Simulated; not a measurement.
# O3PbTi, a composed functional: a self-consistent calculation at fixed positions

Program: an electronic-structure code (development build), plane waves with its own PAW datasets. The cell is strained, with displaced atoms. It was generated, and needn't be a real material.

## Input

Lengths are in Å, energies in eV and positions fractional. Keys for the starting density, mixing and convergence are left out.

```yaml
crystal:
  lattice:
    - [4.00005085, -0.01430333, 0.02261361]
    - [-0.01430333, 4.01417256, -0.00031308]
    - [0.02395112, -0.0003316, 4.24120325]
  atoms:
    - { symbol: O, position: [0.49562112, 0.02206834, 0.62771975] }
    - { symbol: O, position: [0.03868555, 0.49757451, 0.63033698] }
    - { symbol: O, position: [0.53636629, 0.48724647, 0.14214716] }
    - { symbol: Pb, position: [0.01928192, 0.02896494, 0.98591247] }
    - { symbol: Ti, position: [0.50998441, 0.50207259, 0.51293881] }
kpoints:
  mp_grid: { grid: [5, 5, 4], shift: [0.0, 0.0, 0.5] }
magnetization:
  spin_polarized: false
scf:
  occupations: { method: fermi_dirac }
  lower_state_search: "off"
hamiltonian:
  pseudopotentials: { kind: paw }
  xc: { exchange: r2scan, correlation: pbe }
basis:
  ecutwfc: 500
```

## Result

- Free energy: -16133.3748 eV per cell, -3226.6750 eV per atom (its zero depends on the PAW datasets)
- Energy extrapolated to zero smearing: -16133.3748 eV per cell
- Valence electrons: 44
- k-points at the start of the run: 50
- Spin: not polarised

Electrons near each atom are the smooth valence density's integral over a sphere (radii in Å: O 0.95, Pb 1.40, Ti 1.40). The spheres may overlap, only waves up to 11 Å⁻¹ are summed, and the values aren't ionic charges.

| Atom | Electrons |
|---|---|
| O 1 | 5.71 |
| O 2 | 5.72 |
| O 3 | 5.90 |
| Pb 4 | 11.80 |
| Ti 5 | 12.44 |

Long-wave Fourier components of the smooth valence density, as the integral over the cell of the density times exp(-iG·r), in electrons:

| h k l | d, Å | Re | Im |
|---|---|---|---|
| 0 0 1 | 4.241 | -3.13 | 5.10 |
| 0 1 0 | 4.014 | -4.51 | -2.81 |
| 1 0 0 | 4.000 | -4.40 | -0.84 |
| 1 0 1 | 2.926 | 13.4 | 3.52 |
| 0 1 -1 | 2.916 | 11.0 | -4.51 |
| 0 1 1 | 2.915 | 11.6 | 2.29 |
| 1 0 -1 | 2.893 | 9.78 | -3.18 |
| 1 -1 0 | 2.844 | 9.49 | -0.85 |
| 1 1 0 | 2.823 | 9.21 | -1.72 |
| 1 -1 1 | 2.371 | 5.93 | -7.51 |
| 1 1 1 | 2.359 | 5.74 | -9.77 |
| 1 -1 -1 | 2.353 | 8.18 | 6.85 |
| 1 1 -1 | 2.342 | 8.04 | 4.87 |
| 0 0 2 | 2.120 | 8.66 | -9.85 |

This state isn't known to be the ground state.
